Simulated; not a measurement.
# Sb2Rb2Mn2, r2SCAN +U: a self-consistent calculation at fixed positions

Program: an electronic-structure code (development build), plane waves with its own PAW datasets. The cell is strained, with displaced atoms. It was generated, and needn't be a real material.

## Input

Lengths are in Å, energies in eV and positions fractional. Keys for the starting density, mixing and convergence are left out.

```yaml
crystal:
  lattice:
    - [4.711423, -0.008787, 0.006243]
    - [-0.008787, 4.664483, 0.011857]
    - [0.011166, 0.021206, 8.323263]
  atoms:
    - { symbol: Sb, position: [0.966005, 0.470935, 0.157294] }
    - { symbol: Sb, position: [0.541869, 0.948862, 0.805397] }
    - { symbol: Rb, position: [0.889888, 0.522438, 0.64186] }
    - { symbol: Rb, position: [0.48516, 0.010059, 0.382769] }
    - { symbol: Mn, position: [0.06233, 0.018278, 0.991684] }
    - { symbol: Mn, position: [0.505804, 0.477675, 0.007054] }
kpoints:
  mp_grid: { grid: [4, 4, 2], shift: [0.5, 0.5, 0.5] }
magnetization:
  spin_polarized: false
scf:
  occupations: { method: fermi_dirac, width: 0.0115 }
  lower_state_search: "off"
hamiltonian:
  pseudopotentials: { kind: paw }
  xc: r2scan
  hubbard:
    projectors: all-electron-ortho-atomic
    sites: [{ species: Mn, l: d, u_eff: 3.87 }]
basis:
  ecutwfc: 500
```

## Result

- Free energy: -27353.3047 eV per cell, -4558.8841 eV per atom (its zero depends on the PAW datasets)
- Energy extrapolated to zero smearing: -27353.3043 eV per cell
- Valence electrons: 78
- k-points at the start of the run: 16
- Spin: not polarised

Electrons near each atom are the smooth valence density's integral over a sphere (radii in Å: Sb 1.40, Rb 1.40, Mn 1.40). The spheres may overlap, only waves up to 11 Å⁻¹ are summed, and the values aren't ionic charges.

| Atom | Electrons |
|---|---|
| Sb 1 | 13.30 |
| Sb 2 | 13.25 |
| Rb 3 | 7.54 |
| Rb 4 | 7.48 |
| Mn 5 | 14.12 |
| Mn 6 | 14.17 |

Eigenvalues of the Hubbard occupation matrices (for one spin):

- Mn 5 3d: 0.07 0.08 0.83 0.95 0.97
- Mn 6 3d: 0.07 0.08 0.83 0.94 0.97

Long-wave Fourier components of the smooth valence density, as the integral over the cell of the density times exp(-iG·r), in electrons:

| h k l | d, Å | Re | Im |
|---|---|---|---|
| 0 0 1 | 8.323 | 30.0 | 2.47 |
| 1 0 0 | 4.711 | -2.25 | 4.60 |
| 0 1 0 | 4.664 | -0.28 | -1.16 |
| 0 0 2 | 4.162 | 10.3 | -2.83 |
| 1 0 1 | 4.105 | -0.84 | -14.7 |
| 1 0 -1 | 4.095 | 6.46 | 6.95 |
| 0 1 1 | 4.078 | -8.87 | 8.82 |
| 0 1 -1 | 4.060 | 2.82 | -15.3 |
| 1 -1 0 | 3.321 | -4.17 | -4.11 |
| 1 1 0 | 3.308 | -6.66 | -11.0 |
| 1 0 2 | 3.123 | 5.17 | -26.4 |
| 1 0 -2 | 3.115 | -2.55 | 12.6 |
| 0 1 2 | 3.113 | -4.27 | 19.9 |
| 0 1 -2 | 3.098 | 0.75 | -28.7 |

A later search on this cell and these settings reached a state 8.5 meV per atom lower, so the state above isn't the ground state. Spin polarisation was switched off, and a magnetic state may lie much lower.
